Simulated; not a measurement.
# Ir2Nb6, a composed functional: a self-consistent calculation at fixed positions

Program: an electronic-structure code (development build), plane waves with its own PAW datasets. The cell is a crystal's, with a point defect. It was generated, and needn't be a real material.

## Input

Lengths are in Å, energies in eV and positions fractional. Keys for the starting density, mixing and convergence are left out.

```yaml
crystal:
  lattice:
    - [4.980278, -0.053742, -0.104575]
    - [-0.053742, 5.13748, 0.011955]
    - [-0.104575, 0.011955, 5.254243]
  atoms:
    - { symbol: Ir, position: [0.002619, 0.003346, 0.005963] }
    - { symbol: Nb, position: [0.497155, 0.500705, 0.50135] }
    - { symbol: Nb, position: [0.259575, 0.994619, 0.501316] }
    - { symbol: Nb, position: [0.502843, 0.755342, 0.995572] }
    - { symbol: Ir, position: [0.752536, 0.001345, 0.49998] }
    - { symbol: Nb, position: [0.49844, 0.241749, 0.009272] }
    - { symbol: Nb, position: [0.001395, 0.510189, 0.761703] }
    - { symbol: Nb, position: [0.99442, 0.498533, 0.260767] }
kpoints:
  mp_grid: { grid: [4, 4, 4], shift: [0.0, 0.0, 0.0] }
magnetization:
  spin_polarized: false
scf:
  occupations: { method: fermi_dirac, width: 0.0415 }
  lower_state_search: "off"
hamiltonian:
  pseudopotentials: { kind: paw }
  xc:
    exchange: { pbe: { weight: 1.0, kappa: 0.505, mu: 0.1301 } }
    correlation: { pbe: { weight: 1.0, beta: 0.0417 } }
basis:
  ecutwfc: 420
```

## Result

- Free energy: -50611.9744 eV per cell, -6326.4968 eV per atom (its zero depends on the PAW datasets)
- Energy extrapolated to zero smearing: -50611.9563 eV per cell
- Valence electrons: 112
- k-points at the start of the run: 36
- Spin: not polarised

Electrons near each atom are the smooth valence density's integral over a sphere (radii in Å: Ir 1.40, Nb 1.40). The spheres may overlap, only waves up to 11 Å⁻¹ are summed, and the values aren't ionic charges.

| Atom | Electrons |
|---|---|
| Ir 1 | 16.09 |
| Nb 2 | 11.66 |
| Nb 3 | 11.61 |
| Nb 4 | 11.62 |
| Ir 5 | 16.10 |
| Nb 6 | 11.61 |
| Nb 7 | 11.55 |
| Nb 8 | 11.57 |

Long-wave Fourier components of the smooth valence density, as its integral over the cell times exp(-iG·r), in electrons:

| h k l | d, Å | Re | Im |
|---|---|---|---|
| 0 0 1 | 5.251 | 0.07 | -0.68 |
| 0 1 0 | 5.137 | 8.38 | 0.55 |
| 1 0 0 | 4.976 | 3.37 | 3.69 |
| 1 0 -1 | 3.688 | 3.48 | -3.26 |
| 0 1 1 | 3.679 | -0.64 | -0.85 |
| 0 1 -1 | 3.665 | 2.03 | 0.04 |
| 1 -1 0 | 3.612 | 2.35 | 3.14 |
| 1 0 1 | 3.541 | 4.23 | -3.73 |
| 1 1 0 | 3.537 | 2.65 | 3.39 |
| 1 -1 -1 | 3.022 | 3.64 | -3.03 |
| 1 1 -1 | 2.970 | 2.41 | -3.29 |
| 1 -1 1 | 2.932 | 2.89 | -3.55 |
| 1 1 1 | 2.898 | 2.06 | -3.76 |
| 0 0 2 | 2.625 | 28.8 | 0.43 |

This state isn't known to be the ground state.
